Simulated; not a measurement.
# Ca4PtTa, a composed functional: a self-consistent calculation at fixed positions

Program: an electronic-structure code (development build), plane waves with its own PAW datasets. The cell is a stack of two films. It was generated, and needn't be a real material.

## Input

Lengths are in Å, energies in eV and positions fractional. Keys for the starting density, mixing and convergence are left out.

```yaml
crystal:
  lattice:
    - [4.344678, 4.7e-05, 0.00032]
    - [-3.5e-05, -3.218344, -0.000126]
    - [0.000772, 0.000408, 10.459738]
  atoms:
    - { symbol: Ca, position: [0.573408, 0.323689, 0.122148] }
    - { symbol: Ca, position: [0.100187, 0.855374, 0.269504] }
    - { symbol: Ca, position: [0.517478, 0.347942, 0.441368] }
    - { symbol: Ca, position: [0.967815, 0.793944, 0.617947] }
    - { symbol: Pt, position: [0.997581, 0.440662, 0.887657] }
    - { symbol: Ta, position: [0.529522, 0.955857, 0.873352] }
kpoints:
  mp_grid: { grid: [4, 6, 2], shift: [0.0, 0.5, 0.5] }
magnetization:
  spin_polarized: false
scf:
  occupations: { method: fermi_dirac }
  lower_state_search: "off"
hamiltonian:
  pseudopotentials: { kind: paw }
  xc:
    exchange: { pbe: { weight: 1.0, kappa: 0.75, mu: 0.2739 } }
    correlation: pbesol
basis:
  ecutwfc: 420
```

## Result

- Free energy: -29968.0189 eV per cell, -4994.6698 eV per atom (its zero depends on the PAW datasets)
- Energy extrapolated to zero smearing: -29967.9176 eV per cell
- Valence electrons: 71
- k-points at the start of the run: 24
- Spin: not polarised

Electrons near each atom are the smooth valence density's integral over a sphere (radii in Å: Ca 1.40, Pt 1.40, Ta 1.40). The spheres may overlap, only waves up to 11 Å⁻¹ are summed, and the values aren't ionic charges.

| Atom | Electrons |
|---|---|
| Ca 1 | 8.73 |
| Ca 2 | 8.73 |
| Ca 3 | 8.69 |
| Ca 4 | 8.55 |
| Pt 5 | 17.09 |
| Ta 6 | 11.12 |

Long-wave Fourier components of the smooth valence density, as its integral over the cell times exp(-iG·r), in electrons:

| h k l | d, Å | Re | Im |
|---|---|---|---|
| 0 0 1 | 10.460 | 11.6 | 7.00 |
| 0 0 2 | 5.230 | 1.34 | 16.6 |
| 1 0 0 | 4.345 | 4.24 | 3.14 |
| 1 0 1 | 4.013 | -3.32 | 10.8 |
| 1 0 -1 | 4.012 | 4.33 | -6.20 |
| 0 0 3 | 3.487 | -12.7 | 16.1 |
| 1 0 2 | 3.342 | -4.03 | 5.43 |
| 1 0 -2 | 3.342 | -9.60 | 2.86 |
| 0 1 0 | 3.218 | -4.88 | -2.08 |
| 0 1 -1 | 3.076 | -0.65 | -4.10 |
| 0 1 1 | 3.076 | -6.89 | -7.36 |
| 0 1 -2 | 2.741 | -11.0 | -3.58 |
| 0 1 2 | 2.741 | -2.57 | -11.4 |
| 1 0 3 | 2.719 | 12.1 | 17.1 |

This state isn't known to be the ground state.
